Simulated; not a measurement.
# As8Zn8, a composed functional: a self-consistent calculation at fixed positions

Program: an electronic-structure code (development build), plane waves with its own PAW datasets. The cell is disordered. It was generated, and needn't be a real material.

## Input

Lengths are in Å, energies in eV and positions fractional. Keys for the starting density, mixing and convergence are left out.

```yaml
crystal:
  lattice:
    - [8.187276, 0.993271, 0.561431]
    - [0.603611, 6.322561, 1.028289]
    - [0.529679, 0.425387, 6.93037]
  atoms:
    - { symbol: As, position: [0.883222, 0.244429, 0.473498] }
    - { symbol: As, position: [0.703175, 0.023141, 0.249263] }
    - { symbol: As, position: [0.463261, 0.275619, 0.468231] }
    - { symbol: As, position: [0.826935, 0.866006, 0.903277] }
    - { symbol: As, position: [0.246466, 0.454059, 0.977416] }
    - { symbol: As, position: [0.559279, 0.223128, 0.848817] }
    - { symbol: As, position: [0.486819, 0.808122, 0.895312] }
    - { symbol: As, position: [0.146767, 0.871441, 0.700929] }
    - { symbol: Zn, position: [0.681595, 0.511769, 0.18055] }
    - { symbol: Zn, position: [0.79591, 0.493138, 0.775574] }
    - { symbol: Zn, position: [0.532317, 0.673908, 0.528224] }
    - { symbol: Zn, position: [0.000857, 0.13394, 0.033578] }
    - { symbol: Zn, position: [0.220685, 0.118959, 0.318156] }
    - { symbol: Zn, position: [0.300321, 0.679793, 0.260974] }
    - { symbol: Zn, position: [0.136869, 0.336885, 0.656095] }
    - { symbol: Zn, position: [0.966835, 0.740515, 0.446477] }
kpoints:
  mp_grid: { grid: [3, 3, 3], shift: [0.5, 0.0, 0.5] }
magnetization:
  spin_polarized: false
scf:
  occupations: { method: fermi_dirac }
  lower_state_search: "off"
hamiltonian:
  pseudopotentials: { kind: paw }
  xc: { exchange: slater, correlation: pbe }
basis:
  ecutwfc: 420
```

## Result

- Free energy: -63591.1351 eV per cell, -3974.4459 eV per atom (its zero depends on the PAW datasets)
- Energy extrapolated to zero smearing: -63591.0016 eV per cell
- Valence electrons: 216
- k-points at the start of the run: 14
- Spin: not polarised

Electrons near each atom are the smooth valence density's integral over a sphere (radii in Å: As 1.40, Zn 1.40). The spheres may overlap, only waves up to 11 Å⁻¹ are summed, and the values aren't ionic charges.

| Atom | Electrons |
|---|---|
| As 1 | 13.63 |
| As 2 | 13.71 |
| As 3 | 13.74 |
| As 4 | 13.74 |
| As 5 | 13.67 |
| As 6 | 13.69 |
| As 7 | 13.68 |
| As 8 | 13.64 |
| Zn 9 | 10.95 |
| Zn 10 | 11.03 |
| Zn 11 | 10.91 |
| Zn 12 | 10.91 |
| Zn 13 | 10.97 |
| Zn 14 | 10.97 |
| Zn 15 | 11.00 |
| Zn 16 | 10.91 |

Long-wave Fourier components of the smooth valence density, as its integral over the cell times exp(-iG·r), in electrons:

| h k l | d, Å | Re | Im |
|---|---|---|---|
| 1 0 0 | 8.015 | -3.32 | 5.99 |
| 0 0 1 | 6.745 | -2.94 | 8.57 |
| 0 1 0 | 6.147 | 1.59 | -7.52 |
| 1 0 1 | 5.452 | -5.14 | 11.5 |
| 1 1 0 | 5.414 | 12.1 | 2.45 |
| 0 1 1 | 5.077 | -0.81 | 3.39 |
| 1 0 -1 | 4.912 | -7.77 | 2.22 |
| 1 1 1 | 4.848 | -2.52 | -2.00 |
| 1 -1 0 | 4.474 | 12.9 | 9.84 |
| 0 1 -1 | 4.149 | 9.58 | 14.5 |
| 2 0 0 | 4.008 | -4.65 | -7.06 |
| 1 -1 -1 | 3.887 | -6.92 | 24.4 |
| 1 1 -1 | 3.789 | -7.59 | 16.2 |
| 2 1 0 | 3.704 | 3.90 | -6.67 |

This state isn't known to be the ground state.
